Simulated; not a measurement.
# YbN, a composed functional: a self-consistent calculation at fixed positions

Program: an electronic-structure code (development build), plane waves with its own PAW datasets. The cell is a known structure type with other elements put in, at an estimated volume. It was generated, and needn't be a real material.

## Input

Lengths are in Å, energies in eV and positions fractional. Keys for the starting density, mixing and convergence are left out.

```yaml
crystal:
  lattice:
    - [0.0, 2.325366, 2.325366]
    - [2.325366, 0.0, 2.325366]
    - [2.325366, 2.325366, 0.0]
  atoms:
    - { symbol: Yb, position: [0.0, 0.0, 0.0] }
    - { symbol: "N", position: [0.5, 0.5, 0.5] }
kpoints:
  mp_grid: { grid: [4, 4, 4], shift: [0, 0, 0] }
magnetization:
  spin_polarized: false
scf:
  occupations: { method: fermi_dirac }
hamiltonian:
  pseudopotentials: { kind: paw }
  xc: { preset: r2scan0, exx: 0.333 }
basis:
  ecutwfc: 500
```

## Result

The hybrid ran on the mesh above. Its free energy and density were then corrected to a 7×7×7 mesh, by adding the change that an r2SCAN run showed between the two meshes.

- Free energy: -14184.2612 eV per cell, -7092.1306 eV per atom (its zero depends on the PAW datasets)
- Valence electrons: 29
- Spin: not polarised

Electrons near each atom are the smooth valence density's integral over a sphere (radii in Å: Yb 1.40, N 1.02). The spheres may overlap, only waves up to 11 Å⁻¹ are summed, and the values aren't ionic charges.

| Atom | Electrons |
|---|---|
| Yb 1 | 22.35 |
| N 2 | 5.01 |

Long-wave Fourier components of the smooth valence density, as its integral over the cell times exp(-iG·r), in electrons:

| h k l | d, Å | Re | Im |
|---|---|---|---|
| 0 1 0 | 2.685 | 12.1 | 0.00 |
| 1 0 0 | 2.685 | 12.0 | 0.00 |
| 0 0 1 | 2.685 | 12.0 | 0.00 |
| 1 1 1 | 2.685 | 12.1 | 0.00 |
| 0 1 1 | 2.325 | 16.4 | 0.00 |
| 1 0 1 | 2.325 | 16.4 | 0.00 |
| 1 1 0 | 2.325 | 16.4 | 0.00 |
| 1 2 1 | 1.644 | 10.5 | 0.00 |
| 1 -1 0 | 1.644 | 10.5 | 0.00 |
| 2 1 1 | 1.644 | 10.5 | 0.00 |
| 0 1 -1 | 1.644 | 10.5 | 0.00 |
| 1 0 -1 | 1.644 | 10.5 | 0.00 |
| 1 1 2 | 1.644 | 10.5 | 0.00 |
| 0 1 2 | 1.402 | 6.18 | 0.00 |

A later search on this cell and these settings reached a lower state, so the state above isn't the ground state.
